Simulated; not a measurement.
# Cu4K4Se8, r2SCAN: a self-consistent calculation at fixed positions

Program: an electronic-structure code (development build), plane waves with its own PAW datasets. The cell is a known structure type with other elements put in, at an estimated volume. It was generated, and needn't be a real material.

## Input

Lengths are in Å, energies in eV and positions fractional. Keys for the starting density, mixing and convergence are left out.

```yaml
crystal:
  lattice:
    - [6.497119, 0.0, 0.0]
    - [0.0, 4.142628, 0.0]
    - [0.0, 0.0, 15.409209]
  atoms:
    - { symbol: Cu, position: [0.7508, 0.75, 0.1721] }
    - { symbol: Cu, position: [0.7492, 0.25, 0.6721] }
    - { symbol: Cu, position: [0.2508, 0.75, 0.3279] }
    - { symbol: Cu, position: [0.2492, 0.25, 0.8279] }
    - { symbol: K, position: [0.2315, 0.25, 0.06294] }
    - { symbol: K, position: [0.2685, 0.75, 0.56294] }
    - { symbol: K, position: [0.7315, 0.25, 0.43706] }
    - { symbol: K, position: [0.7685, 0.75, 0.93706] }
    - { symbol: Se, position: [0.6353, 0.25, 0.0976] }
    - { symbol: Se, position: [0.8647, 0.75, 0.5976] }
    - { symbol: Se, position: [0.1353, 0.25, 0.4024] }
    - { symbol: Se, position: [0.3647, 0.75, 0.9024] }
    - { symbol: Se, position: [0.1261, 0.75, 0.1774] }
    - { symbol: Se, position: [0.3739, 0.25, 0.6774] }
    - { symbol: Se, position: [0.6261, 0.75, 0.3226] }
    - { symbol: Se, position: [0.8739, 0.25, 0.8226] }
kpoints:
  mp_grid: { grid: [3, 4, 2], shift: [0.5, 0.0, 0.0] }
magnetization:
  spin_polarized: false
scf:
  occupations: { method: fermi_dirac }
  lower_state_search: "off"
hamiltonian:
  pseudopotentials: { kind: paw }
  xc: r2scan
basis:
  ecutwfc: 500
```

## Result

- Free energy: -76522.6387 eV per cell, -4782.6649 eV per atom (its zero depends on the PAW datasets)
- Energy extrapolated to zero smearing: -76522.3146 eV per cell
- Valence electrons: 240
- k-points at the start of the run: 12
- Spin: not polarised

Electrons near each atom are the smooth valence density's integral over a sphere (radii in Å: Cu 1.40, K 1.40, Se 1.40). The spheres may overlap, only waves up to 11 Å⁻¹ are summed, and the values aren't ionic charges.

| Atom | Electrons |
|---|---|
| Cu 1 | 18.38 |
| Cu 2 | 18.38 |
| Cu 3 | 18.38 |
| Cu 4 | 18.38 |
| K 5 | 8.00 |
| K 6 | 8.00 |
| K 7 | 8.00 |
| K 8 | 8.00 |
| Se 9 | 15.00 |
| Se 10 | 15.00 |
| Se 11 | 15.00 |
| Se 12 | 15.00 |
| Se 13 | 14.98 |
| Se 14 | 14.98 |
| Se 15 | 14.98 |
| Se 16 | 14.98 |

Long-wave Fourier components of the smooth valence density, as its integral over the cell times exp(-iG·r), in electrons:

| h k l | d, Å | Re | Im |
|---|---|---|---|
| 0 0 2 | 7.705 | -34.5 | 0.00 |
| 1 0 1 | 5.987 | -9.98 | 0.00 |
| 1 0 -1 | 5.987 | -9.98 | 0.00 |
| 1 0 2 | 4.967 | 44.6 | 0.00 |
| 1 0 -2 | 4.967 | -44.6 | 0.00 |
| 1 0 3 | 4.029 | -25.5 | 0.00 |
| 1 0 -3 | 4.029 | -25.5 | 0.00 |
| 0 1 1 | 4.001 | 63.2 | 0.00 |
| 0 1 -1 | 4.001 | -63.2 | 0.00 |
| 0 0 4 | 3.852 | -75.4 | 0.00 |
| 1 1 1 | 3.407 | -5.56 | 0.00 |
| 1 1 -1 | 3.407 | -5.56 | 0.00 |
| 1 -1 1 | 3.407 | 5.56 | 0.00 |
| 1 -1 -1 | 3.407 | 5.56 | 0.00 |

This state isn't known to be the ground state.
